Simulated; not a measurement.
# Y3B8, PBE: a self-consistent calculation at fixed positions

Program: an electronic-structure code (development build), plane waves with its own PAW datasets. The cell is a crystal's, with a point defect. It was generated, and needn't be a real material.

## Input

Lengths are in Å, energies in eV and positions fractional. Keys for the starting density, mixing and convergence are left out.

```yaml
crystal:
  lattice:
    - [4.994817, 2.859472, 0.030199]
    - [-3.304491, 5.674971, 0.065373]
    - [-0.001448, 0.043102, 3.932713]
  atoms:
    - { symbol: "Y", position: [0.013413, 0.998353, 0.954615] }
    - { symbol: "Y", position: [0.991998, 0.513726, 0.976465] }
    - { symbol: "Y", position: [0.480305, 0.259359, 0.982273] }
    - { symbol: B, position: [0.163775, 0.247725, 0.498213] }
    - { symbol: B, position: [0.157366, 0.750331, 0.489906] }
    - { symbol: B, position: [0.65837, 0.004574, 0.498297] }
    - { symbol: B, position: [0.636706, 0.500883, 0.508737] }
    - { symbol: B, position: [0.346809, 0.488062, 0.548206] }
    - { symbol: B, position: [0.331229, 0.998738, 0.516171] }
    - { symbol: B, position: [0.828043, 0.251409, 0.507161] }
    - { symbol: B, position: [0.864572, 0.749142, 0.499794] }
kpoints:
  mp_grid: { grid: [3, 3, 5], shift: [0.0, 0.0, 0.0] }
magnetization:
  spin_polarized: false
scf:
  occupations: { method: fermi_dirac }
  lower_state_search: "off"
hamiltonian:
  pseudopotentials: { kind: paw }
  xc: pbe
basis:
  ecutwfc: 420
```

## Result

- Free energy: -12794.3542 eV per cell, -1163.1231 eV per atom (its zero depends on the PAW datasets)
- Energy extrapolated to zero smearing: -12794.2799 eV per cell
- Valence electrons: 57
- k-points at the start of the run: 23
- Spin: not polarised

Electrons near each atom are the smooth valence density's integral over a sphere (radii in Å: Y 1.40, B 1.15). The spheres may overlap, only waves up to 11 Å⁻¹ are summed, and the values aren't ionic charges.

| Atom | Electrons |
|---|---|
| Y 1 | 9.08 |
| Y 2 | 9.03 |
| Y 3 | 9.10 |
| B 4 | 2.94 |
| B 5 | 2.94 |
| B 6 | 2.69 |
| B 7 | 2.85 |
| B 8 | 2.98 |
| B 9 | 2.85 |
| B 10 | 2.85 |
| B 11 | 2.90 |

Long-wave Fourier components of the smooth valence density, as its integral over the cell times exp(-iG·r), in electrons:

| h k l | d, Å | Re | Im |
|---|---|---|---|
| 0 1 0 | 6.566 | -0.49 | -8.42 |
| 1 0 0 | 5.755 | 8.47 | -1.79 |
| 1 -1 0 | 4.344 | 1.67 | -9.50 |
| 1 1 0 | 4.312 | 0.08 | 7.56 |
| 0 0 1 | 3.932 | 4.71 | 4.63 |
| 0 1 1 | 3.403 | 0.25 | -4.91 |
| 0 1 -1 | 3.344 | -1.34 | -5.46 |
| 0 2 0 | 3.283 | 5.48 | -0.05 |
| 1 0 1 | 3.263 | 6.01 | 0.79 |
| 1 0 -1 | 3.231 | 4.92 | -2.08 |
| 1 1 1 | 2.936 | -1.45 | 5.36 |
| 1 -1 -1 | 2.923 | 0.03 | -6.67 |
| 1 -1 1 | 2.908 | 1.26 | -4.53 |
| 2 0 0 | 2.877 | 11.2 | 0.83 |

This state isn't known to be the ground state.
